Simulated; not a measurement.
# Si2Al2Sr3, PBE: a self-consistent calculation at fixed positions

Program: an electronic-structure code (development build), plane waves with its own PAW datasets. The cell is disordered. It was generated, and needn't be a real material.

## Input

Lengths are in Å, energies in eV and positions fractional. Keys for the starting density, mixing and convergence are left out.

```yaml
crystal:
  lattice:
    - [4.787308, 0.18738, 0.221371]
    - [0.898082, 7.843457, 0.043365]
    - [-0.47752, -0.61339, 5.571593]
  atoms:
    - { symbol: Si, position: [0.214496, 0.266269, 0.558832] }
    - { symbol: Si, position: [0.067097, 0.577509, 0.455288] }
    - { symbol: Al, position: [0.430738, 0.365074, 0.194058] }
    - { symbol: Al, position: [0.841412, 0.121127, 0.301514] }
    - { symbol: Sr, position: [0.679497, 0.012964, 0.779138] }
    - { symbol: Sr, position: [0.361725, 0.833559, 0.237265] }
    - { symbol: Sr, position: [0.874898, 0.516406, 0.932203] }
kpoints:
  mp_grid: { grid: [4, 3, 3], shift: [0.5, 0.5, 0.0] }
magnetization:
  spin_polarized: false
scf:
  occupations: { method: fermi_dirac }
  lower_state_search: "off"
hamiltonian:
  pseudopotentials: { kind: paw }
  xc: pbe
basis:
  ecutwfc: 420
```

## Result

- Free energy: -12978.2504 eV per cell, -1854.0358 eV per atom (its zero depends on the PAW datasets)
- Energy extrapolated to zero smearing: -12978.1796 eV per cell
- Valence electrons: 44
- k-points at the start of the run: 18
- Spin: not polarised

Electrons near each atom are the smooth valence density's integral over a sphere (radii in Å: Si 1.40, Al 1.40, Sr 1.40). The spheres may overlap, only waves up to 11 Å⁻¹ are summed, and the values aren't ionic charges.

| Atom | Electrons |
|---|---|
| Si 1 | 3.18 |
| Si 2 | 3.12 |
| Al 3 | 2.02 |
| Al 4 | 2.02 |
| Sr 5 | 8.08 |
| Sr 6 | 8.07 |
| Sr 7 | 8.12 |

Long-wave Fourier components of the smooth valence density, as its integral over the cell times exp(-iG·r), in electrons:

| h k l | d, Å | Re | Im |
|---|---|---|---|
| 0 1 0 | 7.757 | 1.11 | 2.38 |
| 0 0 1 | 5.588 | 3.51 | -0.42 |
| 0 1 -1 | 4.784 | -8.46 | 1.24 |
| 1 0 0 | 4.738 | -0.20 | 3.13 |
| 1 1 0 | 4.341 | -6.91 | -0.86 |
| 0 1 1 | 4.319 | 2.11 | 2.59 |
| 0 2 0 | 3.879 | 7.94 | 1.61 |
| 1 -1 0 | 3.800 | -11.7 | 2.62 |
| 1 0 -1 | 3.662 | 10.6 | 3.16 |
| 1 1 -1 | 3.578 | 5.51 | 3.52 |
| 1 0 1 | 3.567 | -9.14 | 8.70 |
| 0 2 -1 | 3.360 | 0.57 | -8.26 |
| 1 1 1 | 3.296 | -8.83 | -9.35 |
| 1 2 0 | 3.248 | 8.85 | 6.03 |

This state isn't known to be the ground state.
